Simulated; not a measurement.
# O4Ba2Cu2, PBE +U: a self-consistent calculation at fixed positions

Program: an electronic-structure code (development build), plane waves with its own PAW datasets. The cell is a known structure type with other elements put in, at an estimated volume. It was generated, and needn't be a real material.

## Input

Lengths are in Å, energies in eV and positions fractional. Keys for the starting density, mixing and convergence are left out.

```yaml
crystal:
  lattice:
    - [2.901784, 4.649938, 0.0]
    - [2.901784, -4.649938, 0.0]
    - [0.0, 0.0, -4.811851]
  atoms:
    - { symbol: O, position: [0.33, 0.17, 0.75] }
    - { symbol: O, position: [0.67, 0.83, 0.25] }
    - { symbol: O, position: [0.17, 0.33, 0.25] }
    - { symbol: O, position: [0.83, 0.67, 0.75] }
    - { symbol: Ba, position: [0.345, 0.655, 0.75] }
    - { symbol: Ba, position: [0.655, 0.345, 0.25] }
    - { symbol: Cu, position: [0.0, 0.0, 0.0] }
    - { symbol: Cu, position: [0.0, 0.0, 0.5] }
kpoints:
  mp_grid: { grid: [4, 4, 4], shift: [0.5, 0.5, 0.0] }
magnetization:
  spin_polarized: true
scf:
  occupations: { method: fermi_dirac, width: 0.0267 }
hamiltonian:
  pseudopotentials: { kind: paw }
  xc: pbe
  hubbard:
    projectors: all-electron-ortho-atomic
    sites: [{ species: Cu, l: d, u_eff: 1.8 }]
    double_counting: amf
basis:
  ecutwfc: 420
```

## Result

- Free energy: -27422.0512 eV per cell, -3427.7564 eV per atom (its zero depends on the PAW datasets)
- Energy extrapolated to zero smearing: -27422.0511 eV per cell
- Valence electrons: 82
- k-points at the start of the run: 18
- Spin: collinear
- Total spin moment of the cell: about 2.0 μB

Electrons near each atom are the smooth valence density's integral over a sphere (radii in Å: O 0.95, Ba 1.40, Cu 1.40). The spheres may overlap, only waves up to 11 Å⁻¹ are summed, and the values aren't ionic charges. The spin moments are the program's own, from other spheres that don't overlap.

| Atom | Electrons | Spin moment, μB |
|---|---|---|
| O 1 | 5.60 | 0.22 |
| O 2 | 5.60 | 0.22 |
| O 3 | 5.60 | 0.22 |
| O 4 | 5.60 | 0.22 |
| Ba 5 | 7.38 | 0.00 |
| Ba 6 | 7.38 | 0.00 |
| Cu 7 | 18.93 | 0.54 |
| Cu 8 | 18.93 | 0.54 |

Long-wave Fourier components of the smooth valence density, as the integral over the cell of the density times exp(-iG·r), in electrons:

| h k l | d, Å | Re | Im |
|---|---|---|---|
| 0 1 0 | 4.923 | 26.5 | 0.00 |
| 1 0 0 | 4.923 | 26.5 | 0.00 |
| 1 -1 0 | 4.650 | 40.6 | 0.00 |
| 0 1 1 | 3.441 | -7.25 | 0.00 |
| 0 1 -1 | 3.441 | 7.25 | 0.00 |
| 1 0 1 | 3.441 | 7.25 | 0.00 |
| 1 0 -1 | 3.441 | -7.25 | 0.00 |
| 1 -1 1 | 3.344 | 8.65 | 0.00 |
| 1 -1 -1 | 3.344 | -8.65 | 0.00 |
| 1 1 0 | 2.902 | 17.2 | 0.00 |
| 1 -2 0 | 2.734 | 33.2 | 0.00 |
| 2 -1 0 | 2.734 | 33.2 | 0.00 |
| 0 2 0 | 2.462 | 16.3 | 0.00 |
| 2 0 0 | 2.462 | 16.3 | 0.00 |

This state isn't known to be the ground state.
